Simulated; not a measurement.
# Na2Tl4Zr2Se8, PBE: a self-consistent calculation at fixed positions

Program: an electronic-structure code (development build), plane waves with its own PAW datasets. The cell is a known structure type with other elements put in, at an estimated volume. It was generated, and needn't be a real material.

## Input

Lengths are in Å, energies in eV and positions fractional. Keys for the starting density, mixing and convergence are left out.

```yaml
crystal:
  lattice:
    - [0.0, 8.233247, 0.0]
    - [7.729238, -4.116623, 0.0]
    - [2.221527, 0.0, -6.446659]
  atoms:
    - { symbol: Na, position: [0.6229, 0.0, 0.75] }
    - { symbol: Na, position: [0.3771, 0.0, 0.25] }
    - { symbol: Tl, position: [0.62243, 0.49646, 0.77034] }
    - { symbol: Tl, position: [0.12597, 0.50354, 0.72966] }
    - { symbol: Tl, position: [0.37757, 0.50354, 0.22966] }
    - { symbol: Tl, position: [0.87403, 0.49646, 0.27034] }
    - { symbol: Zr, position: [0.1238, 0.0, 0.75] }
    - { symbol: Zr, position: [0.8762, 0.0, 0.25] }
    - { symbol: Se, position: [0.20439, 0.19976, 0.99685] }
    - { symbol: Se, position: [0.00463, 0.80024, 0.50315] }
    - { symbol: Se, position: [0.79561, 0.80024, 0.00315] }
    - { symbol: Se, position: [0.99537, 0.19976, 0.49685] }
    - { symbol: Se, position: [0.45327, 0.21782, 0.5321] }
    - { symbol: Se, position: [0.23545, 0.78218, 0.9679] }
    - { symbol: Se, position: [0.54673, 0.78218, 0.4679] }
    - { symbol: Se, position: [0.76455, 0.21782, 0.0321] }
kpoints:
  mp_grid: { grid: [3, 3, 3], shift: [0.0, 0.5, 0.0] }
magnetization:
  spin_polarized: false
scf:
  occupations: { method: fermi_dirac }
  lower_state_search: "off"
hamiltonian:
  pseudopotentials: { kind: paw }
  xc: pbe
basis:
  ecutwfc: 420
```

## Result

- Free energy: -100883.1187 eV per cell, -6305.1949 eV per atom (its zero depends on the PAW datasets)
- Energy extrapolated to zero smearing: -100883.0085 eV per cell
- Valence electrons: 222
- k-points at the start of the run: 10
- Spin: not polarised

Electrons near each atom are the smooth valence density's integral over a sphere (radii in Å: Na 1.40, Tl 1.40, Zr 1.40, Se 1.40). The spheres may overlap, only waves up to 11 Å⁻¹ are summed, and the values aren't ionic charges.

| Atom | Electrons |
|---|---|
| Na 1 | 8.28 |
| Na 2 | 8.28 |
| Tl 3 | 11.18 |
| Tl 4 | 11.18 |
| Tl 5 | 11.18 |
| Tl 6 | 11.18 |
| Zr 7 | 10.11 |
| Zr 8 | 10.11 |
| Se 9 | 15.11 |
| Se 10 | 15.11 |
| Se 11 | 15.11 |
| Se 12 | 15.11 |
| Se 13 | 15.04 |
| Se 14 | 15.04 |
| Se 15 | 15.04 |
| Se 16 | 15.04 |

Long-wave Fourier components of the smooth valence density, as its integral over the cell times exp(-iG·r), in electrons:

| h k l | d, Å | Re | Im |
|---|---|---|---|
| 0 1 0 | 7.308 | 22.2 | 0.00 |
| 1 0 0 | 7.173 | 14.7 | 0.00 |
| 1 -1 0 | 7.173 | 14.7 | 0.00 |
| 1 0 1 | 5.229 | 14.8 | 0.00 |
| 1 -1 -1 | 5.229 | -14.8 | 0.00 |
| 1 -1 1 | 4.454 | 3.84 | 0.00 |
| 1 0 -1 | 4.454 | -3.84 | 0.00 |
| 1 1 0 | 4.193 | 2.33 | 0.00 |
| 1 -2 0 | 4.193 | 2.33 | 0.00 |
| 2 -1 0 | 4.117 | -6.05 | 0.00 |
| 1 1 1 | 4.076 | 6.07 | 0.00 |
| 1 -2 -1 | 4.076 | -6.07 | 0.00 |
| 0 2 0 | 3.654 | -22.9 | 0.00 |
| 2 0 0 | 3.587 | 1.07 | 0.00 |

This state isn't known to be the ground state.
